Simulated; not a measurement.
# Zr2As2S8, r2SCAN: a self-consistent calculation at fixed positions

Program: an electronic-structure code (development build), plane waves with its own PAW datasets. The cell is a known structure type with other elements put in, at an estimated volume, with no exact symmetry. It was generated, and needn't be a real material.

## Input

Lengths are in Å, energies in eV and positions fractional. Keys for the starting density, mixing and convergence are left out.

```yaml
crystal:
  lattice:
    - [-4.08533252, 4.30030557, 3.89543341]
    - [4.15166055, -4.12894965, 3.77815635]
    - [4.09008895, 4.13370608, -3.7040928]
  atoms:
    - { symbol: Zr, position: [0.898339, 0.110239, 0.754478] }
    - { symbol: Zr, position: [0.128583, 0.88417, 0.238907] }
    - { symbol: As, position: [0.609576, 0.35815, 0.243506] }
    - { symbol: As, position: [0.355342, 0.59578, 0.701851] }
    - { symbol: S, position: [0.662359, 0.205244, 0.439721] }
    - { symbol: S, position: [0.177259, 0.235484, 0.555573] }
    - { symbol: S, position: [0.257796, 0.195998, 0.039311] }
    - { symbol: S, position: [0.187015, 0.632364, 0.921892] }
    - { symbol: S, position: [0.364305, 0.791639, 0.572387] }
    - { symbol: S, position: [0.801104, 0.374205, 0.063368] }
    - { symbol: S, position: [0.765765, 0.803398, 0.92591] }
    - { symbol: S, position: [0.839716, 0.764291, 0.474427] }
kpoints:
  mp_grid: { grid: [3, 3, 3], shift: [0.0, 0.5, 0.0] }
magnetization:
  spin_polarized: false
scf:
  occupations: { method: fermi_dirac }
  lower_state_search: "off"
hamiltonian:
  pseudopotentials: { kind: paw }
  xc: r2scan
basis:
  ecutwfc: 500
```

## Result

- Free energy: -25369.9853 eV per cell, -2114.1654 eV per atom (its zero depends on the PAW datasets)
- Energy extrapolated to zero smearing: -25369.9237 eV per cell
- Valence electrons: 102
- k-points at the start of the run: 14
- Spin: not polarised

Electrons near each atom are the smooth valence density's integral over a sphere (radii in Å: Zr 1.40, As 1.40, S 1.32). The spheres may overlap, only waves up to 11 Å⁻¹ are summed, and the values aren't ionic charges.

| Atom | Electrons |
|---|---|
| Zr 1 | 9.91 |
| Zr 2 | 9.72 |
| As 3 | 14.97 |
| As 4 | 15.18 |
| S 5 | 5.58 |
| S 6 | 5.63 |
| S 7 | 5.58 |
| S 8 | 5.43 |
| S 9 | 5.93 |
| S 10 | 5.51 |
| S 11 | 5.36 |
| S 12 | 5.44 |

Long-wave Fourier components of the smooth valence density, as its integral over the cell times exp(-iG·r), in electrons:

| h k l | d, Å | Re | Im |
|---|---|---|---|
| 0 0 1 | 5.894 | -2.76 | 2.09 |
| 1 -1 0 | 5.890 | 3.41 | -1.11 |
| 1 0 0 | 5.803 | -1.34 | -2.70 |
| 0 1 0 | 5.663 | -4.72 | -2.23 |
| 1 0 -1 | 5.565 | -5.06 | -1.44 |
| 0 1 -1 | 5.548 | 9.87 | -1.16 |
| 1 -1 1 | 4.214 | -42.1 | -2.09 |
| 1 -1 -1 | 4.120 | 41.8 | -8.80 |
| 1 1 -1 | 3.833 | -2.22 | 0.95 |
| 1 0 1 | 3.436 | 14.7 | 5.20 |
| 2 -1 0 | 3.413 | 16.7 | 1.35 |
| 0 1 1 | 3.381 | -11.6 | -3.63 |
| 2 -1 -1 | 3.338 | -12.3 | -0.06 |
| 1 -2 0 | 3.328 | 14.9 | -1.37 |

This state isn't known to be the ground state.
